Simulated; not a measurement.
# V8Cl8O8, a composed functional +U: a self-consistent calculation at fixed positions

Program: an electronic-structure code (development build), plane waves with its own PAW datasets. The cell is a crystal's, with a point defect. It was generated, and needn't be a real material.

## Input

Lengths are in Å, energies in eV and positions fractional. Keys for the starting density, mixing and convergence are left out.

```yaml
crystal:
  lattice:
    - [7.686929, 0.062625, -0.097447]
    - [0.054673, 6.660105, -0.064952]
    - [-0.101959, -0.077844, 8.01081]
  atoms:
    - { symbol: V, position: [0.001094, 0.25218, 0.113112], spin: 2.0 }
    - { symbol: V, position: [0.003748, 0.743179, 0.105378], spin: 2.0 }
    - { symbol: V, position: [0.501561, 0.253265, 0.106791], spin: 2.0 }
    - { symbol: V, position: [0.489434, 0.752069, 0.124671], spin: 2.0 }
    - { symbol: V, position: [0.251076, 0.998923, 0.887435], spin: 2.0 }
    - { symbol: V, position: [0.246668, 0.500137, 0.872818], spin: 2.0 }
    - { symbol: V, position: [0.750349, 0.000992, 0.889449], spin: 2.0 }
    - { symbol: V, position: [0.749216, 0.493477, 0.879653], spin: 2.0 }
    - { symbol: Cl, position: [0.00182, 0.997863, 0.335976] }
    - { symbol: Cl, position: [0.001715, 0.503997, 0.335239] }
    - { symbol: Cl, position: [0.496088, 0.997835, 0.333964] }
    - { symbol: Cl, position: [0.498483, 0.492287, 0.332947] }
    - { symbol: Cl, position: [0.249754, 0.252164, 0.665527] }
    - { symbol: Cl, position: [0.245861, 0.740346, 0.674057] }
    - { symbol: O, position: [0.749328, 0.250861, 0.672173] }
    - { symbol: Cl, position: [0.745899, 0.752293, 0.676558] }
    - { symbol: O, position: [0.999121, 0.990248, 0.954475] }
    - { symbol: O, position: [0.005931, 0.492684, 0.961807] }
    - { symbol: O, position: [0.501039, 0.996442, 0.956403] }
    - { symbol: O, position: [0.496789, 0.500665, 0.956161] }
    - { symbol: Cl, position: [0.256087, 0.245475, 0.045769] }
    - { symbol: O, position: [0.252684, 0.748473, 0.041344] }
    - { symbol: O, position: [0.745852, 0.248896, 0.042746] }
    - { symbol: O, position: [0.744047, 0.760837, 0.038205] }
kpoints:
  mp_grid: { grid: [3, 3, 3], shift: [0.5, 0.0, 0.5] }
magnetization:
  spin_polarized: true
scf:
  occupations: { method: gaussian, width: 0.043 }
hamiltonian:
  pseudopotentials: { kind: paw }
  xc: { exchange: { rpw86: 0.52, pbe: 0.48 }, correlation: vwn5 }
  hubbard:
    projectors: all-electron-ortho-atomic
    sites: [{ species: V, l: d, u_eff: 6.75 }]
total_charge: -1
basis:
  ecutwfc: 420
```

## Result

- Free energy: -37040.9238 eV per cell, -1543.3718 eV per atom (its zero depends on the PAW datasets)
- Energy extrapolated to zero smearing: -37040.9238 eV per cell
- Valence electrons: 209
- k-points at the start of the run: 14
- Spin: collinear

Electrons near each atom are the smooth valence density's integral over a sphere (radii in Å: V 1.40, Cl 1.28, O 0.95). The spheres may overlap, only waves up to 11 Å⁻¹ are summed, and the values aren't ionic charges. The spin moments are the program's own, from other spheres that don't overlap.

| Atom | Electrons | Spin moment, μB |
|---|---|---|
| V 1 | 12.75 | 2.16 |
| V 2 | 12.31 | 1.60 |
| V 3 | 12.90 | 1.56 |
| V 4 | 12.30 | 1.55 |
| V 5 | 12.85 | 2.12 |
| V 6 | 12.55 | 1.61 |
| V 7 | 12.41 | 1.59 |
| V 8 | 12.05 | 1.66 |
| Cl 9 | 6.32 | -0.01 |
| Cl 10 | 6.34 | 0.00 |
| Cl 11 | 6.34 | -0.01 |
| Cl 12 | 6.33 | -0.01 |
| Cl 13 | 6.35 | -0.02 |
| Cl 14 | 6.38 | 0.00 |
| O 15 | 5.36 | -0.84 |
| Cl 16 | 6.35 | -0.02 |
| O 17 | 5.86 | -0.02 |
| O 18 | 5.89 | -0.01 |
| O 19 | 5.86 | -0.02 |
| O 20 | 5.84 | -0.02 |
| Cl 21 | 7.23 | 0.03 |
| O 22 | 5.89 | -0.01 |
| O 23 | 5.86 | -0.02 |
| O 24 | 5.82 | -0.03 |

Long-wave Fourier components of the smooth valence density, as its integral over the cell times exp(-iG·r), in electrons:

| h k l | d, Å | Re | Im |
|---|---|---|---|
| 0 0 1 | 8.008 | 91.8 | 1.07 |
| 1 0 0 | 7.684 | -0.33 | -2.72 |
| 0 1 0 | 6.659 | -0.34 | -0.24 |
| 1 0 -1 | 5.615 | 0.39 | -0.80 |
| 1 0 1 | 5.476 | -0.49 | 0.50 |
| 0 1 -1 | 5.169 | 1.39 | 0.58 |
| 1 1 0 | 5.072 | 0.84 | 1.26 |
| 0 1 1 | 5.072 | 1.26 | -1.02 |
| 1 -1 0 | 4.993 | -2.37 | 0.67 |
| 1 1 -1 | 4.347 | 2.31 | 0.67 |
| 1 -1 -1 | 4.240 | -2.33 | -1.13 |
| 1 -1 1 | 4.233 | -1.53 | 0.02 |
| 1 1 1 | 4.226 | -0.77 | 1.15 |
| 0 0 2 | 4.004 | 25.1 | 1.46 |

This state isn't known to be the ground state.
